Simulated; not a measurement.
# LuCl5, Hartree-Fock: a self-consistent calculation at fixed positions

Program: an electronic-structure code (development build), plane waves with its own PAW datasets. The cell is a known structure type with other elements put in, at an estimated volume. It was generated, and needn't be a real material.

## Input

Lengths are in Å, energies in eV and positions fractional. Keys for the starting density, mixing and convergence are left out.

```yaml
crystal:
  lattice:
    - [0.0, 4.142193, 4.142193]
    - [4.142193, 0.0, 4.142193]
    - [4.142193, 4.142193, 0.0]
  atoms:
    - { symbol: Lu, position: [0.0, 0.0, 0.0] }
    - { symbol: Cl, position: [0.625, 0.625, 0.625] }
    - { symbol: Cl, position: [0.125, 0.625, 0.625] }
    - { symbol: Cl, position: [0.625, 0.625, 0.125] }
    - { symbol: Cl, position: [0.625, 0.125, 0.625] }
    - { symbol: Cl, position: [0.25, 0.25, 0.25] }
kpoints:
  mp_grid: { grid: [2, 2, 2], shift: [0, 0, 0] }
magnetization:
  spin_polarized: false
scf:
  occupations: { method: fermi_dirac, width: 0.0298 }
hamiltonian:
  pseudopotentials: { kind: paw }
  xc: hf
basis:
  ecutwfc: 420
```

## Result

The hybrid ran on the mesh above. Its free energy and density were then corrected to a 4×4×4 mesh, by adding the change that a PBE run showed between the two meshes.

- Free energy: -19930.9575 eV per cell, -3321.8262 eV per atom (its zero depends on the PAW datasets)
- Valence electrons: 60
- k-points at the start of the run: 3
- Spin: not polarised

Electrons near each atom are the smooth valence density's integral over a sphere (radii in Å: Lu 1.40, Cl 1.28). The spheres may overlap, only waves up to 11 Å⁻¹ are summed, and the values aren't ionic charges.

| Atom | Electrons |
|---|---|
| Lu 1 | 22.00 |
| Cl 2 | 6.10 |
| Cl 3 | 6.10 |
| Cl 4 | 6.10 |
| Cl 5 | 6.10 |
| Cl 6 | 6.23 |

Long-wave Fourier components of the smooth valence density, as its integral over the cell times exp(-iG·r), in electrons:

| h k l | d, Å | Re | Im |
|---|---|---|---|
| 0 0 1 | 4.783 | 12.7 | 2.04 |
| 0 1 0 | 4.783 | 12.7 | 2.04 |
| 1 0 0 | 4.783 | 12.7 | 2.04 |
| 1 1 1 | 4.783 | 12.7 | -2.04 |
| 0 1 1 | 4.142 | 14.3 | 0.00 |
| 1 0 1 | 4.142 | 14.3 | 0.00 |
| 1 1 0 | 4.142 | 14.3 | 0.00 |
| 0 1 -1 | 2.929 | 20.0 | 0.00 |
| 1 0 -1 | 2.929 | 20.0 | 0.00 |
| 1 1 2 | 2.929 | 20.0 | 0.00 |
| 1 2 1 | 2.929 | 20.0 | 0.00 |
| 1 -1 0 | 2.929 | 20.0 | 0.00 |
| 2 1 1 | 2.929 | 20.0 | 0.00 |
| 0 1 2 | 2.498 | 18.8 | 6.18 |

This state isn't known to be the ground state.
